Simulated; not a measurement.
# BCdCl3As2CaZn2, a composed functional: a self-consistent calculation at fixed positions

Program: an electronic-structure code (development build), plane waves with its own PAW datasets. The cell is a stack of two films. It was generated, and needn't be a real material.

## Input

Lengths are in Å, energies in eV and positions fractional. Keys for the starting density, mixing and convergence are left out.

```yaml
crystal:
  lattice:
    - [4.733007, -0.057654, -0.018715]
    - [-0.088866, 6.7252, -0.239712]
    - [-0.030159, -0.250617, 7.130092]
  atoms:
    - { symbol: B, position: [0.249569, 0.171287, 0.367561] }
    - { symbol: Cd, position: [0.701426, 0.674271, 0.357184] }
    - { symbol: Cl, position: [0.260225, 0.666593, 0.351341] }
    - { symbol: Cl, position: [0.758289, 0.428724, 0.122842] }
    - { symbol: Cl, position: [0.746409, 0.930635, 0.122579] }
    - { symbol: As, position: [0.713122, 0.712157, 0.733026] }
    - { symbol: As, position: [0.22899, 0.194264, 0.899996] }
    - { symbol: Ca, position: [0.228082, 0.453034, 0.581857] }
    - { symbol: Zn, position: [0.724348, 0.070504, 0.740042] }
    - { symbol: Zn, position: [0.222814, 0.818033, 0.888225] }
kpoints:
  mp_grid: { grid: [4, 3, 3], shift: [0.0, 0.5, 0.5] }
magnetization:
  spin_polarized: false
scf:
  occupations: { method: fermi_dirac }
  lower_state_search: "off"
hamiltonian:
  pseudopotentials: { kind: paw }
  xc: { exchange: slater, correlation: pbe }
basis:
  ecutwfc: 420
```

## Result

- Free energy: -28933.9081 eV per cell, -2893.3908 eV per atom (its zero depends on the PAW datasets)
- Energy extrapolated to zero smearing: -28933.8248 eV per cell
- Valence electrons: 108
- k-points at the start of the run: 19
- Spin: not polarised

Electrons near each atom are the smooth valence density's integral over a sphere (radii in Å: B 1.15, Cd 1.40, Cl 1.28, As 1.40, Ca 1.40, Zn 1.40). The spheres may overlap, only waves up to 11 Å⁻¹ are summed, and the values aren't ionic charges.

| Atom | Electrons |
|---|---|
| B 1 | 1.88 |
| Cd 2 | 19.27 |
| Cl 3 | 6.53 |
| Cl 4 | 6.17 |
| Cl 5 | 6.10 |
| As 6 | 14.01 |
| As 7 | 13.77 |
| Ca 8 | 8.79 |
| Zn 9 | 11.09 |
| Zn 10 | 11.04 |

Long-wave Fourier components of the smooth valence density, as its integral over the cell times exp(-iG·r), in electrons:

| h k l | d, Å | Re | Im |
|---|---|---|---|
| 0 0 1 | 7.116 | 2.02 | 14.6 |
| 0 1 0 | 6.711 | -2.49 | 22.4 |
| 0 1 -1 | 5.065 | 10.5 | -28.4 |
| 1 0 0 | 4.732 | -5.31 | 11.7 |
| 0 1 1 | 4.718 | 26.5 | 2.86 |
| 1 0 -1 | 3.958 | -3.51 | -13.0 |
| 1 0 1 | 3.923 | 13.9 | -8.99 |
| 1 -1 0 | 3.915 | 23.4 | 5.91 |
| 1 1 0 | 3.821 | -20.0 | -7.49 |
| 0 0 2 | 3.558 | -16.2 | 21.9 |
| 1 -1 1 | 3.480 | -12.9 | -12.4 |
| 1 1 -1 | 3.436 | 16.0 | -2.76 |
| 1 -1 -1 | 3.383 | -0.68 | -9.41 |
| 0 2 0 | 3.356 | -18.7 | -18.6 |

This state isn't known to be the ground state.
